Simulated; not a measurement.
# Bi2Fe2O6, PBE: a self-consistent calculation at fixed positions

Program: an electronic-structure code (development build), plane waves with its own PAW datasets. The cell is a slab in vacuum. It was generated, and needn't be a real material.

## Input

Lengths are in Å, energies in eV and positions fractional. Keys for the starting density, mixing and convergence are left out.

```yaml
crystal:
  lattice:
    - [5.677211, 0.0, 0.0]
    - [2.838101, 4.900005, 0.0]
    - [0.0, 0.0, 20.87994967]
  atoms:
    - { symbol: Bi, position: [0.880809, 0.851144, 0.48055648] }
    - { symbol: Bi, position: [0.191332, 0.180886, 0.5929109] }
    - { symbol: Fe, position: [0.193051, 0.206908, 0.4070891], spin: -4.0 }
    - { symbol: Fe, position: [0.527862, 0.544356, 0.51786342], spin: 4.0 }
    - { symbol: O, position: [0.297275, 0.460229, 0.44910594] }
    - { symbol: O, position: [0.859987, 0.287784, 0.44808562] }
    - { symbol: O, position: [0.452515, 0.828083, 0.45228736] }
    - { symbol: O, position: [0.183244, 0.755163, 0.5560691] }
    - { symbol: O, position: [0.724035, 0.635342, 0.55987624] }
    - { symbol: O, position: [0.663759, 0.169447, 0.56230977] }
kpoints:
  mp_grid: { grid: [4, 4, 1], shift: [0.0, 0.0, 0.0] }
magnetization:
  spin_polarized: true
scf:
  occupations: { method: fermi_dirac }
hamiltonian:
  pseudopotentials: { kind: paw }
  xc: pbe
efield:
  axis: 3
  dipole_correction: true
  amplitude: -0.299
basis:
  ecutwfc: 420
```

## Result

- Free energy: -37149.8486 eV per cell, -3714.9849 eV per atom (its zero depends on the PAW datasets)
- Energy extrapolated to zero smearing: -37149.7819 eV per cell
- Valence electrons: 98
- k-points at the start of the run: 10
- Spin: collinear
- Total spin moment of the cell: about -1.9 μB

Electrons near each atom are the smooth valence density's integral over a sphere (radii in Å: Bi 1.40, Fe 1.40, O 0.95). The spheres may overlap, only waves up to 11 Å⁻¹ are summed, and the values aren't ionic charges. The spin moments are the program's own, from other spheres that don't overlap.

| Atom | Electrons | Spin moment, μB |
|---|---|---|
| Bi 1 | 12.61 | 0.01 |
| Bi 2 | 12.42 | -0.16 |
| Fe 3 | 15.28 | -3.21 |
| Fe 4 | 16.51 | 2.48 |
| O 5 | 5.53 | -0.24 |
| O 6 | 5.52 | -0.26 |
| O 7 | 5.51 | -0.13 |
| O 8 | 5.59 | 0.08 |
| O 9 | 5.62 | 0.10 |
| O 10 | 5.48 | 0.02 |

Long-wave Fourier components of the smooth valence density, as its integral over the cell times exp(-iG·r), in electrons:

| h k l | d, Å | Re | Im |
|---|---|---|---|
| 0 0 1 | 20.880 | -89.7 | 0.44 |
| 0 0 2 | 10.440 | 67.5 | -0.38 |
| 0 0 3 | 6.960 | -38.7 | -0.15 |
| 0 0 4 | 5.220 | 11.4 | 0.64 |
| 1 0 0 | 4.913 | -1.31 | -10.7 |
| 1 1 0 | 4.912 | -0.88 | -12.6 |
| 0 1 0 | 4.900 | -2.90 | -7.57 |
| 1 0 1 | 4.782 | -0.90 | 4.64 |
| 1 0 -1 | 4.782 | 5.89 | 9.73 |
| 1 1 1 | 4.782 | -1.97 | 13.8 |
| 1 1 -1 | 4.782 | -1.48 | 5.99 |
| 0 1 1 | 4.770 | 0.82 | 3.44 |
| 0 1 -1 | 4.770 | 7.18 | 4.44 |
| 1 0 2 | 4.445 | 0.64 | 6.52 |

This state isn't known to be the ground state.
